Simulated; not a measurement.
# Mg4Si3Ce2, a composed functional: a self-consistent calculation at fixed positions

Program: an electronic-structure code (development build), plane waves with its own PAW datasets. The cell is a crystal's, with a point defect. It was generated, and needn't be a real material.

## Input

Lengths are in Å, energies in eV and positions fractional. Keys for the starting density, mixing and convergence are left out.

```yaml
crystal:
  lattice:
    - [8.252837, 0.214681, 0.099269]
    - [0.107341, 4.371541, -0.028022]
    - [0.067328, -0.038011, 5.912706]
  atoms:
    - { symbol: Mg, position: [0.987906, 0.513934, 0.494679] }
    - { symbol: Mg, position: [0.499299, 0.484598, 0.50648] }
    - { symbol: Mg, position: [0.248598, 0.022002, 0.507939] }
    - { symbol: Mg, position: [0.753076, 0.996734, 0.493218] }
    - { symbol: Si, position: [0.25003, 0.504446, 0.22965] }
    - { symbol: Si, position: [0.748612, 0.498676, 0.23694] }
    - { symbol: Si, position: [0.251403, 0.511715, 0.762234] }
    - { symbol: Ce, position: [0.998336, 0.988489, 0.008869] }
    - { symbol: Ce, position: [0.497235, 0.025014, 0.995699] }
kpoints:
  mp_grid: { grid: [3, 4, 3], shift: [0.0, 0.5, 0.0] }
magnetization:
  spin_polarized: false
scf:
  occupations: { method: fermi_dirac }
  lower_state_search: standard
hamiltonian:
  pseudopotentials: { kind: paw }
  xc: { exchange: r2scan, correlation: pbe }
basis:
  ecutwfc: 500
```

## Result

- Free energy: -22802.9244 eV per cell, -2533.6583 eV per atom (its zero depends on the PAW datasets)
- Energy extrapolated to zero smearing: -22802.6827 eV per cell
- Valence electrons: 76
- k-points at the start of the run: 18
- Spin: not polarised

Electrons near each atom are the smooth valence density's integral over a sphere (radii in Å: Mg 1.40, Si 1.40, Ce 1.40). The spheres may overlap, only waves up to 11 Å⁻¹ are summed, and the values aren't ionic charges.

| Atom | Electrons |
|---|---|
| Mg 1 | 9.07 |
| Mg 2 | 9.10 |
| Mg 3 | 9.05 |
| Mg 4 | 9.02 |
| Si 5 | 3.31 |
| Si 6 | 3.35 |
| Si 7 | 3.33 |
| Ce 8 | 9.19 |
| Ce 9 | 9.19 |

Long-wave Fourier components of the smooth valence density, as its integral over the cell times exp(-iG·r), in electrons:

| h k l | d, Å | Re | Im |
|---|---|---|---|
| 1 0 0 | 8.243 | 0.18 | -2.79 |
| 0 0 1 | 5.911 | -16.7 | -3.16 |
| 1 0 1 | 4.859 | 3.20 | -2.31 |
| 1 0 -1 | 4.750 | -3.57 | 0.30 |
| 0 1 0 | 4.367 | 7.55 | -1.46 |
| 2 0 0 | 4.122 | 7.23 | 1.87 |
| 1 1 0 | 3.943 | -0.78 | 4.38 |
| 1 -1 0 | 3.780 | 1.45 | -1.67 |
| 0 1 -1 | 3.536 | 10.8 | -1.11 |
| 0 1 1 | 3.490 | 10.7 | 2.06 |
| 2 0 1 | 3.420 | 10.5 | 0.30 |
| 2 0 -1 | 3.344 | 10.2 | -2.31 |
| 1 1 -1 | 3.281 | 1.85 | 0.19 |
| 1 1 1 | 3.279 | 0.24 | 0.45 |

This state isn't known to be the ground state.
